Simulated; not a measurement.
# Si2Y2Pd2, a composed functional: a self-consistent calculation at fixed positions

Program: an electronic-structure code (development build), plane waves with its own PAW datasets. The cell is a known structure type with other elements put in, at an estimated volume. It was generated, and needn't be a real material.

## Input

Lengths are in Å, energies in eV and positions fractional. Keys for the starting density, mixing and convergence are left out.

```yaml
crystal:
  lattice:
    - [4.204849, 0.0, 0.0]
    - [-2.102425, 3.641509, 0.0]
    - [0.0, 0.0, 7.399672]
  atoms:
    - { symbol: Si, position: [0.3333, 0.6667, 0.775] }
    - { symbol: Si, position: [0.6666, 0.3333, 0.275] }
    - { symbol: "Y", position: [0.0, 0.0, 0.0] }
    - { symbol: "Y", position: [0.0, 0.0, 0.5] }
    - { symbol: Pd, position: [0.3333, 0.6667, 0.234] }
    - { symbol: Pd, position: [0.6666, 0.3333, 0.734] }
kpoints:
  mp_grid: { grid: [5, 5, 3], shift: [0.0, 0.0, 0.0] }
magnetization:
  spin_polarized: false
scf:
  occupations: { method: fermi_dirac }
  lower_state_search: "off"
hamiltonian:
  pseudopotentials: { kind: paw }
  xc: { exchange: { b88: 0.29, slater: 0.71 }, correlation: lyp }
basis:
  ecutwfc: 420
```

## Result

- Free energy: -22410.7152 eV per cell, -3735.1192 eV per atom (its zero depends on the PAW datasets)
- Energy extrapolated to zero smearing: -22410.6359 eV per cell
- Valence electrons: 66
- k-points at the start of the run: 24
- Spin: not polarised

Electrons near each atom are the smooth valence density's integral over a sphere (radii in Å: Si 1.40, Y 1.40, Pd 1.40). The spheres may overlap, only waves up to 11 Å⁻¹ are summed, and the values aren't ionic charges.

| Atom | Electrons |
|---|---|
| Si 1 | 3.56 |
| Si 2 | 3.56 |
| Y 3 | 8.92 |
| Y 4 | 8.92 |
| Pd 5 | 17.55 |
| Pd 6 | 17.55 |

Long-wave Fourier components of the smooth valence density, as the integral over the cell of the density times exp(-iG·r), in electrons:

| h k l | d, Å | Re | Im |
|---|---|---|---|
| 0 0 2 | 3.700 | -16.6 | -4.20 |
| 0 1 0 | 3.642 | -2.21 | 0.00 |
| 1 0 0 | 3.642 | -2.22 | 0.00 |
| 1 -1 0 | 3.642 | -2.22 | 0.00 |
| 0 1 1 | 3.267 | 19.0 | 2.56 |
| 0 1 -1 | 3.267 | -19.0 | 2.56 |
| 1 0 1 | 3.267 | -19.0 | -2.56 |
| 1 0 -1 | 3.267 | 19.0 | -2.55 |
| 1 -1 1 | 3.267 | 19.0 | 2.56 |
| 1 -1 -1 | 3.267 | -19.0 | 2.55 |
| 0 1 2 | 2.595 | 19.3 | 1.80 |
| 0 1 -2 | 2.595 | 19.3 | -1.80 |
| 1 0 2 | 2.595 | 19.3 | 1.81 |
| 1 0 -2 | 2.595 | 19.3 | -1.80 |

This state isn't known to be the ground state.
